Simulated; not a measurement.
# La3Mg3Tl3, PBE: a self-consistent calculation at fixed positions

Program: an electronic-structure code (development build), plane waves with its own PAW datasets. The cell is strained, with displaced atoms. It was generated, and needn't be a real material.

## Input

Lengths are in Å, energies in eV and positions fractional. Keys for the starting density, mixing and convergence are left out.

```yaml
crystal:
  lattice:
    - [7.730376, -0.020687, -0.099582]
    - [-3.883103, 6.485286, 0.077673]
    - [-0.060904, 0.019691, 4.722127]
  atoms:
    - { symbol: La, position: [0.43856, 0.019986, 0.002295] }
    - { symbol: La, position: [0.566, 0.559392, 0.018423] }
    - { symbol: La, position: [0.988246, 0.421472, 0.982173] }
    - { symbol: Mg, position: [0.762499, 0.986609, 0.466147] }
    - { symbol: Mg, position: [0.274349, 0.26637, 0.497798] }
    - { symbol: Mg, position: [0.976462, 0.756766, 0.522641] }
    - { symbol: Tl, position: [0.008085, 0.012648, 0.998093] }
    - { symbol: Tl, position: [0.67267, 0.361427, 0.483681] }
    - { symbol: Tl, position: [0.326257, 0.65596, 0.489465] }
kpoints:
  mp_grid: { grid: [3, 3, 4], shift: [0.5, 0.0, 0.0] }
magnetization:
  spin_polarized: false
scf:
  occupations: { method: methfessel_paxton, width: 0.2087 }
  lower_state_search: "off"
hamiltonian:
  pseudopotentials: { kind: paw }
  xc: pbe
basis:
  ecutwfc: 420
```

## Result

- Free energy: -58856.3869 eV per cell, -6539.5985 eV per atom (its zero depends on the PAW datasets)
- Energy extrapolated to zero smearing: -58856.3910 eV per cell
- Valence electrons: 102
- k-points at the start of the run: 19
- Spin: not polarised

Electrons near each atom are the smooth valence density's integral over a sphere (radii in Å: La 1.40, Mg 1.40, Tl 1.40). The spheres may overlap, only waves up to 11 Å⁻¹ are summed, and the values aren't ionic charges.

| Atom | Electrons |
|---|---|
| La 1 | 8.22 |
| La 2 | 8.29 |
| La 3 | 8.23 |
| Mg 4 | 8.94 |
| Mg 5 | 9.04 |
| Mg 6 | 9.00 |
| Tl 7 | 11.48 |
| Tl 8 | 11.62 |
| Tl 9 | 11.51 |

Long-wave Fourier components of the smooth valence density, as its integral over the cell times exp(-iG·r), in electrons:

| h k l | d, Å | Re | Im |
|---|---|---|---|
| 1 -1 0 | 6.652 | 7.05 | -1.72 |
| 1 0 0 | 6.621 | 1.74 | 1.68 |
| 0 1 0 | 6.475 | -0.95 | -1.34 |
| 0 0 1 | 4.721 | -13.9 | -2.40 |
| 1 -1 -1 | 3.899 | -0.90 | 1.02 |
| 1 0 -1 | 3.877 | 3.04 | -4.00 |
| 2 -1 0 | 3.864 | 12.7 | -3.45 |
| 0 1 1 | 3.830 | 6.55 | -3.84 |
| 1 0 1 | 3.812 | 6.67 | 2.22 |
| 1 -1 1 | 3.803 | 3.17 | -0.24 |
| 0 1 -1 | 3.799 | 8.00 | -2.56 |
| 1 -2 0 | 3.777 | 12.9 | 6.88 |
| 1 1 0 | 3.760 | 11.0 | 7.22 |
| 2 -2 0 | 3.326 | 1.59 | -1.68 |

This state isn't known to be the ground state.
